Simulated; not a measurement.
# NdO3V, r2SCAN: a self-consistent calculation at fixed positions

Program: an electronic-structure code (development build), plane waves with its own PAW datasets. The cell is strained, with displaced atoms. It was generated, and needn't be a real material.

## Input

Lengths are in Å, energies in eV and positions fractional. Keys for the starting density, mixing and convergence are left out.

```yaml
crystal:
  lattice:
    - [3.93319, 1.9e-05, -0.025764]
    - [1.9e-05, 4.013879, -0.029462]
    - [-0.025764, -0.029462, 3.929763]
  atoms:
    - { symbol: Nd, position: [0.9961, 0.962954, 0.041445] }
    - { symbol: O, position: [0.46771, 0.554572, 0.936601] }
    - { symbol: O, position: [0.941803, 0.540116, 0.510863] }
    - { symbol: O, position: [0.448601, 0.011417, 0.480105] }
    - { symbol: V, position: [0.495129, 0.446819, 0.481898] }
kpoints:
  mp_grid: { grid: [5, 5, 5], shift: [0.0, 0.0, 0.0] }
magnetization:
  spin_polarized: true
scf:
  occupations: { method: gaussian, width: 0.0147 }
hamiltonian:
  pseudopotentials: { kind: paw }
  xc: r2scan
basis:
  ecutwfc: 500
```

## Result

- Free energy: -11975.0217 eV per cell, -2395.0043 eV per atom (its zero depends on the PAW datasets)
- Energy extrapolated to zero smearing: -11975.0215 eV per cell
- Valence electrons: 45
- k-points at the start of the run: 63
- Spin: collinear
- Total spin moment of the cell: about 5.0 μB

Electrons near each atom are the smooth valence density's integral over a sphere (radii in Å: Nd 1.40, O 0.95, V 1.40). The spheres may overlap, only waves up to 11 Å⁻¹ are summed, and the values aren't ionic charges. The spin moments are the program's own, from other spheres that don't overlap.

| Atom | Electrons | Spin moment, μB |
|---|---|---|
| Nd 1 | 11.49 | 3.31 |
| O 2 | 5.75 | -0.01 |
| O 3 | 5.77 | -0.01 |
| O 4 | 5.79 | -0.03 |
| V 5 | 13.56 | 1.06 |

Long-wave Fourier components of the smooth valence density, as the integral over the cell of the density times exp(-iG·r), in electrons:

| h k l | d, Å | Re | Im |
|---|---|---|---|
| 0 1 0 | 4.013 | -5.46 | 1.52 |
| 1 0 0 | 3.933 | -6.12 | -0.92 |
| 0 0 1 | 3.929 | -6.69 | -1.63 |
| 0 1 -1 | 2.829 | 9.96 | 7.73 |
| 1 -1 0 | 2.809 | 9.65 | -5.60 |
| 1 1 0 | 2.809 | 9.04 | 2.20 |
| 1 0 -1 | 2.798 | 9.71 | 0.92 |
| 0 1 1 | 2.787 | 8.52 | 1.41 |
| 1 0 1 | 2.762 | 9.67 | -2.15 |
| 1 1 -1 | 2.307 | 7.76 | -0.24 |
| 1 -1 1 | 2.286 | 5.78 | 5.94 |
| 1 -1 -1 | 2.284 | 8.19 | 6.76 |
| 1 1 1 | 2.264 | 8.85 | -0.65 |
| 0 2 0 | 2.007 | 15.6 | 1.17 |

This state isn't known to be the ground state. An open f shell has many self-consistent states, and a run often ends in a higher one.
